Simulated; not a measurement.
# C4O4, r2SCAN: a self-consistent calculation at fixed positions

Program: an electronic-structure code (development build), plane waves with its own PAW datasets. The cell matches entry 1010305 of the Crystallography Open Database, at 1.000 times its volume per atom.

## Input

Lengths are in Å, energies in eV and positions fractional. Keys for the starting density, mixing and convergence are left out.

```yaml
crystal:
  lattice:
    - [5.63, 0.0, 0.0]
    - [0.0, 5.63, 0.0]
    - [0.0, 0.0, 5.63]
  atoms:
    - { symbol: C, position: [0.958, 0.958, 0.958] }
    - { symbol: C, position: [0.542, 0.042, 0.458] }
    - { symbol: C, position: [0.458, 0.542, 0.042] }
    - { symbol: C, position: [0.042, 0.458, 0.542] }
    - { symbol: O, position: [0.067, 0.067, 0.067] }
    - { symbol: O, position: [0.433, 0.933, 0.567] }
    - { symbol: O, position: [0.567, 0.433, 0.933] }
    - { symbol: O, position: [0.933, 0.567, 0.433] }
kpoints:
  mp_grid: { grid: [3, 3, 3], shift: [0.0, 0.0, 0.0] }
magnetization:
  spin_polarized: false
scf:
  occupations: { method: methfessel_paxton, width: 0.2125 }
  lower_state_search: "off"
hamiltonian:
  pseudopotentials: { kind: paw }
  xc: r2scan
basis:
  ecutwfc: 500
```

## Result

- Free energy: -3272.3590 eV per cell, -409.0449 eV per atom (its zero depends on the PAW datasets)
- Energy extrapolated to zero smearing: -3272.3590 eV per cell
- Valence electrons: 40
- k-points at the start of the run: 4
- Spin: not polarised

Electrons near each atom are the smooth valence density's integral over a sphere (radii in Å: C 1.06, O 0.95). The spheres may overlap, only waves up to 11 Å⁻¹ are summed, and the values aren't ionic charges.

| Atom | Electrons |
|---|---|
| C 1 | 5.14 |
| C 2 | 5.14 |
| C 3 | 5.14 |
| C 4 | 5.14 |
| O 5 | 6.15 |
| O 6 | 6.15 |
| O 7 | 6.15 |
| O 8 | 6.15 |

Long-wave Fourier components of the smooth valence density, as its integral over the cell times exp(-iG·r), in electrons:

| h k l | d, Å | Re | Im |
|---|---|---|---|
| 0 1 1 | 3.981 | 0.00 | -4.46 |
| 0 1 -1 | 3.981 | 0.00 | -4.46 |
| 1 0 1 | 3.981 | 0.00 | -4.46 |
| 1 0 -1 | 3.981 | 0.00 | 4.46 |
| 1 1 0 | 3.981 | 0.00 | -4.46 |
| 1 -1 0 | 3.981 | 0.00 | -4.46 |
| 1 1 1 | 3.251 | 22.2 | 0.92 |
| 1 1 -1 | 3.251 | 22.2 | -0.92 |
| 1 -1 1 | 3.251 | 22.2 | -0.92 |
| 1 -1 -1 | 3.251 | 22.2 | 0.92 |
| 0 0 2 | 2.815 | 17.9 | 0.00 |
| 0 2 0 | 2.815 | 17.9 | 0.00 |
| 2 0 0 | 2.815 | 17.9 | 0.00 |
| 0 1 2 | 2.518 | 0.00 | -6.81 |

This state isn't known to be the ground state.
